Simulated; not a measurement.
# Tm2S4Na2, PBE: a self-consistent calculation at fixed positions

Program: an electronic-structure code (development build), plane waves with its own PAW datasets. The cell matches entry 4030531 of the Crystallography Open Database, at 0.968 times its volume per atom.

## Input

Lengths are in Å, energies in eV and positions fractional. Keys for the starting density, mixing and convergence are left out.

```yaml
crystal:
  lattice:
    - [0.0, 2.23650543, 13.03641567]
    - [-1.93687559, -1.11826261, 13.03641567]
    - [1.93687559, -1.11826261, 13.03641567]
  atoms:
    - { symbol: Tm, position: [0.0, 0.0, 0.0], spin: 2.0 }
    - { symbol: Tm, position: [0.5, 0.5, 0.5], spin: -2.0 }
    - { symbol: S, position: [0.128655, 0.128655, 0.128655] }
    - { symbol: S, position: [0.628655, 0.628655, 0.628655] }
    - { symbol: S, position: [0.371345, 0.371345, 0.371345] }
    - { symbol: S, position: [0.871345, 0.871345, 0.871345] }
    - { symbol: Na, position: [0.25, 0.25, 0.25] }
    - { symbol: Na, position: [0.75, 0.75, 0.75] }
kpoints:
  mp_grid: { grid: [5, 5, 5], shift: [0.0, 0.0, 0.0] }
magnetization:
  spin_polarized: true
scf:
  occupations: { method: gaussian, width: 0.138 }
hamiltonian:
  pseudopotentials: { kind: paw }
  xc: pbe
basis:
  ecutwfc: 420
```

## Result

- Free energy: -32417.4447 eV per cell, -4052.1806 eV per atom (its zero depends on the PAW datasets)
- Energy extrapolated to zero smearing: -32417.3665 eV per cell
- Valence electrons: 88
- k-points at the start of the run: 63 (the crystal's symmetry wasn't imposed)
- Spin: collinear
- Total spin moment of the cell: about 0.0 μB

Electrons near each atom are the smooth valence density's integral over a sphere (radii in Å: Tm 1.40, S 1.32, Na 1.40). The spheres may overlap, only waves up to 11 Å⁻¹ are summed, and the values aren't ionic charges. The spin moments are the program's own, from other spheres that don't overlap.

| Atom | Electrons | Spin moment, μB |
|---|---|---|
| Tm 1 | 20.85 | 1.69 |
| Tm 2 | 20.85 | -1.69 |
| S 3 | 5.42 | -0.08 |
| S 4 | 5.42 | 0.08 |
| S 5 | 5.42 | 0.08 |
| S 6 | 5.42 | -0.08 |
| Na 7 | 8.30 | 0.00 |
| Na 8 | 8.30 | 0.00 |

Long-wave Fourier components of the smooth valence density, as its integral over the cell times exp(-iG·r), in electrons:

| h k l | d, Å | Re | Im |
|---|---|---|---|
| 2 2 2 | 6.518 | 27.8 | 0.00 |
| 0 1 1 | 3.307 | 18.6 | 0.00 |
| 1 0 1 | 3.307 | 18.6 | 0.00 |
| 1 1 0 | 3.307 | 18.6 | 0.00 |
| 4 4 4 | 3.259 | 34.8 | 0.00 |
| 1 1 2 | 3.173 | 34.1 | 0.00 |
| 1 2 1 | 3.173 | 34.2 | 0.00 |
| 2 1 1 | 3.173 | 34.2 | 0.00 |
| 2 3 3 | 2.766 | 51.7 | 0.00 |
| 3 2 3 | 2.766 | 51.7 | 0.00 |
| 3 3 2 | 2.766 | 51.7 | 0.00 |
| 3 3 4 | 2.546 | 14.1 | 0.00 |
| 3 4 3 | 2.546 | 14.0 | 0.00 |
| 4 3 3 | 2.546 | 14.0 | 0.00 |

This state isn't known to be the ground state. An open f shell has many self-consistent states, and a run often ends in a higher one.
